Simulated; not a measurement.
# TbRu3B2, r2SCAN: a self-consistent calculation at fixed positions

Program: an electronic-structure code (development build), plane waves with its own PAW datasets. The cell is a slab in vacuum. It was generated, and needn't be a real material.

## Input

Lengths are in Å, energies in eV and positions fractional. Keys for the starting density, mixing and convergence are left out.

```yaml
crystal:
  lattice:
    - [2.970393, 0.0, 0.0]
    - [-0.018427, 5.445285, 0.0]
    - [0.0, 0.0, 20.97404547]
  atoms:
    - { symbol: Tb, position: [0.048553, 0.774242, 0.49295239], spin: 6.0 }
    - { symbol: Ru, position: [0.48456, 0.305539, 0.47976523], spin: -2.0 }
    - { symbol: Ru, position: [0.519059, 0.988776, 0.58648009], spin: 2.0 }
    - { symbol: Ru, position: [0.493773, 0.558266, 0.59473722], spin: -2.0 }
    - { symbol: B, position: [0.023676, 0.295418, 0.40526278], spin: 0.0 }
    - { symbol: B, position: [0.98206, 0.258333, 0.56751947], spin: 0.0 }
kpoints:
  mp_grid: { grid: [6, 4, 1], shift: [0.5, 0.0, 0.0] }
magnetization:
  spin_polarized: true
scf:
  occupations: { method: fermi_dirac }
hamiltonian:
  pseudopotentials: { kind: paw }
  xc: r2scan
efield:
  axis: 3
  dipole_correction: true
  amplitude: -0.045
basis:
  ecutwfc: 500
```

## Result

- Free energy: -27937.8318 eV per cell, -4656.3053 eV per atom (its zero depends on the PAW datasets)
- Energy extrapolated to zero smearing: -27937.7349 eV per cell
- Valence electrons: 73
- k-points at the start of the run: 12
- Spin: collinear
- Total spin moment of the cell: about 5.7 μB

Electrons near each atom are the smooth valence density's integral over a sphere (radii in Å: Tb 1.40, Ru 1.40, B 1.15). The spheres may overlap, only waves up to 11 Å⁻¹ are summed, and the values aren't ionic charges. The spin moments are the program's own, from other spheres that don't overlap.

| Atom | Electrons | Spin moment, μB |
|---|---|---|
| Tb 1 | 17.01 | 6.05 |
| Ru 2 | 15.34 | -0.01 |
| Ru 3 | 15.49 | -0.05 |
| Ru 4 | 15.25 | -0.23 |
| B 5 | 2.39 | -0.13 |
| B 6 | 2.98 | 0.02 |

Long-wave Fourier components of the smooth valence density, as its integral over the cell times exp(-iG·r), in electrons:

| h k l | d, Å | Re | Im |
|---|---|---|---|
| 0 0 1 | 20.974 | -66.2 | 13.8 |
| 0 0 2 | 10.487 | 48.4 | -21.8 |
| 0 0 3 | 6.991 | -26.6 | 21.0 |
| 0 1 0 | 5.445 | -2.16 | 4.05 |
| 0 1 1 | 5.271 | -2.64 | -3.02 |
| 0 1 -1 | 5.271 | 6.16 | -4.48 |
| 0 0 4 | 5.244 | 8.01 | -11.9 |
| 0 1 2 | 4.833 | 6.40 | 1.33 |
| 0 1 -2 | 4.833 | -8.07 | 4.66 |
| 0 1 3 | 4.296 | -7.71 | 0.64 |
| 0 1 -3 | 4.296 | 7.68 | -4.98 |
| 0 0 5 | 4.195 | 2.29 | -1.72 |
| 0 1 4 | 3.777 | 6.25 | -2.19 |
| 0 1 -4 | 3.777 | -5.82 | 5.62 |

A later search on this cell and these settings reached a state 1.8 meV per atom lower, so the state above isn't the ground state. An open f shell has many self-consistent states, and a run often ends in a higher one.
